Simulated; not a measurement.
# Er2Ge2In6, PBE: a self-consistent calculation at fixed positions

Program: an electronic-structure code (development build), plane waves with its own PAW datasets. The cell is a known structure type with other elements put in, at an estimated volume. It was generated, and needn't be a real material.

## Input

Lengths are in Å, energies in eV and positions fractional. Keys for the starting density, mixing and convergence are left out.

```yaml
crystal:
  lattice:
    - [4.49977912, 4.49977912, 0.0]
    - [0.0, 4.49977912, 4.49977912]
    - [4.49977912, 0.0, 4.49977912]
  atoms:
    - { symbol: Er, position: [0.0, 0.0, 0.0] }
    - { symbol: Er, position: [0.5, 0.5, 0.5] }
    - { symbol: Ge, position: [0.25, 0.25, 0.25] }
    - { symbol: Ge, position: [0.75, 0.75, 0.75] }
    - { symbol: In, position: [0.0, 0.5, 0.0] }
    - { symbol: In, position: [0.5, 0.0, 0.5] }
    - { symbol: In, position: [0.0, 0.0, 0.5] }
    - { symbol: In, position: [0.5, 0.5, 0.0] }
    - { symbol: In, position: [0.0, 0.5, 0.5] }
    - { symbol: In, position: [0.5, 0.0, 0.0] }
kpoints:
  mp_grid: { grid: [4, 4, 4], shift: [0.0, 0.0, 0.0] }
magnetization:
  spin_polarized: true
scf:
  occupations: { method: fermi_dirac }
hamiltonian:
  pseudopotentials: { kind: paw }
  xc: pbe
basis:
  ecutwfc: 420
```

## Result

- Free energy: -66334.9074 eV per cell, -6633.4907 eV per atom (its zero depends on the PAW datasets)
- Energy extrapolated to zero smearing: -66334.7122 eV per cell
- Valence electrons: 150
- k-points at the start of the run: 36 (the crystal's symmetry wasn't imposed)
- Spin: collinear
- Total spin moment of the cell: about 4.6 μB

Electrons near each atom are the smooth valence density's integral over a sphere (radii in Å: Er 1.40, Ge 1.40, In 1.40). The spheres may overlap, only waves up to 11 Å⁻¹ are summed, and the values aren't ionic charges. The spin moments are the program's own, from other spheres that don't overlap.

| Atom | Electrons | Spin moment, μB |
|---|---|---|
| Er 1 | 20.12 | 2.40 |
| Er 2 | 20.12 | 2.40 |
| Ge 3 | 14.61 | 0.00 |
| Ge 4 | 14.61 | 0.00 |
| In 5 | 12.06 | -0.01 |
| In 6 | 12.06 | -0.01 |
| In 7 | 12.06 | -0.01 |
| In 8 | 12.06 | -0.01 |
| In 9 | 12.06 | -0.01 |
| In 10 | 12.06 | -0.01 |

Long-wave Fourier components of the smooth valence density, as its integral over the cell times exp(-iG·r), in electrons:

| h k l | d, Å | Re | Im |
|---|---|---|---|
| 0 1 1 | 4.500 | -7.49 | 0.00 |
| 1 0 1 | 4.500 | -7.49 | 0.00 |
| 1 1 0 | 4.500 | -7.49 | 0.00 |
| 0 1 -1 | 3.182 | 34.2 | 0.00 |
| 1 0 -1 | 3.182 | 34.2 | 0.00 |
| 1 1 2 | 3.182 | 34.2 | 0.00 |
| 1 2 1 | 3.182 | 34.2 | 0.00 |
| 1 -1 0 | 3.182 | 34.2 | 0.00 |
| 2 1 1 | 3.182 | 34.2 | 0.00 |
| 0 0 2 | 2.598 | 47.6 | 0.00 |
| 0 2 0 | 2.598 | 47.6 | 0.00 |
| 2 0 0 | 2.598 | 47.6 | 0.00 |
| 2 2 2 | 2.598 | 47.6 | 0.00 |
| 0 2 2 | 2.250 | 72.4 | 0.00 |

This state isn't known to be the ground state. An open f shell has many self-consistent states, and a run often ends in a higher one.
